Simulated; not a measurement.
# Cl8Na6Co, PBE: a self-consistent calculation at fixed positions

Program: an electronic-structure code (development build), plane waves with its own PAW datasets. The cell is a crystal's, with a point defect. It was generated, and needn't be a real material.

## Input

Lengths are in Å, energies in eV and positions fractional. Keys for the starting density, mixing and convergence are left out.

```yaml
crystal:
  lattice:
    - [0.008461, 5.661906, 5.670343]
    - [5.643188, 0.015226, 5.663577]
    - [5.637758, 5.649711, 0.020656]
  atoms:
    - { symbol: Cl, position: [0.257066, 0.246287, 0.25002] }
    - { symbol: Cl, position: [0.761141, 0.756768, 0.734122] }
    - { symbol: Na, position: [0.507494, 0.999021, 0.000148] }
    - { symbol: Na, position: [0.491639, 0.000133, 0.497405] }
    - { symbol: Na, position: [0.994017, 0.494854, 0.50662] }
    - { symbol: Na, position: [0.001452, 0.508422, 0.997201] }
    - { symbol: Na, position: [0.506875, 0.501463, 0.996312] }
    - { symbol: Na, position: [0.00143, 0.001462, 0.497272] }
    - { symbol: Cl, position: [0.77631, 0.224556, 0.227895] }
    - { symbol: Cl, position: [0.228388, 0.771799, 0.237633] }
    - { symbol: Cl, position: [0.221561, 0.761397, 0.782967] }
    - { symbol: Cl, position: [0.764504, 0.2286, 0.773657] }
    - { symbol: Cl, position: [0.240633, 0.219027, 0.768098] }
    - { symbol: Cl, position: [0.759344, 0.790776, 0.237184] }
    - { symbol: Co, position: [0.9917, 0.006251, 0.002874] }
kpoints:
  mp_grid: { grid: [3, 3, 3], shift: [0.5, 0.0, 0.0] }
magnetization:
  spin_polarized: false
scf:
  occupations: { method: fermi_dirac }
  lower_state_search: "off"
hamiltonian:
  pseudopotentials: { kind: paw }
  xc: pbe
basis:
  ecutwfc: 420
```

## Result

- Free energy: -22702.8317 eV per cell, -1513.5221 eV per atom (its zero depends on the PAW datasets)
- Energy extrapolated to zero smearing: -22702.7163 eV per cell
- Valence electrons: 127
- k-points at the start of the run: 14
- Spin: not polarised

Electrons near each atom are the smooth valence density's integral over a sphere (radii in Å: Cl 1.28, Na 1.40, Co 1.39). The spheres may overlap, only waves up to 11 Å⁻¹ are summed, and the values aren't ionic charges.

| Atom | Electrons |
|---|---|
| Cl 1 | 6.25 |
| Cl 2 | 6.25 |
| Na 3 | 8.25 |
| Na 4 | 8.27 |
| Na 5 | 8.23 |
| Na 6 | 8.22 |
| Na 7 | 8.22 |
| Na 8 | 8.25 |
| Cl 9 | 6.21 |
| Cl 10 | 6.19 |
| Cl 11 | 6.21 |
| Cl 12 | 6.21 |
| Cl 13 | 6.20 |
| Cl 14 | 6.22 |
| Co 15 | 15.95 |

Long-wave Fourier components of the smooth valence density, as its integral over the cell times exp(-iG·r), in electrons:

| h k l | d, Å | Re | Im |
|---|---|---|---|
| 1 1 1 | 6.538 | 20.5 | 1.05 |
| 1 0 0 | 6.525 | 20.0 | 1.27 |
| 0 1 0 | 6.514 | 21.9 | -0.42 |
| 0 0 1 | 6.506 | 19.7 | -0.06 |
| 1 1 0 | 5.657 | -0.15 | 1.49 |
| 1 0 1 | 5.648 | -0.42 | 1.37 |
| 0 1 1 | 5.636 | -0.30 | -2.51 |
| 2 1 1 | 4.006 | -0.09 | 0.47 |
| 1 2 1 | 3.998 | 0.50 | -0.97 |
| 1 1 2 | 3.991 | 0.01 | 0.09 |
| 1 -1 0 | 3.989 | -0.05 | 0.63 |
| 1 0 -1 | 3.988 | 0.06 | 0.47 |
| 0 1 -1 | 3.987 | 0.14 | 1.36 |
| 2 2 1 | 3.416 | 10.8 | -2.87 |

This state isn't known to be the ground state.
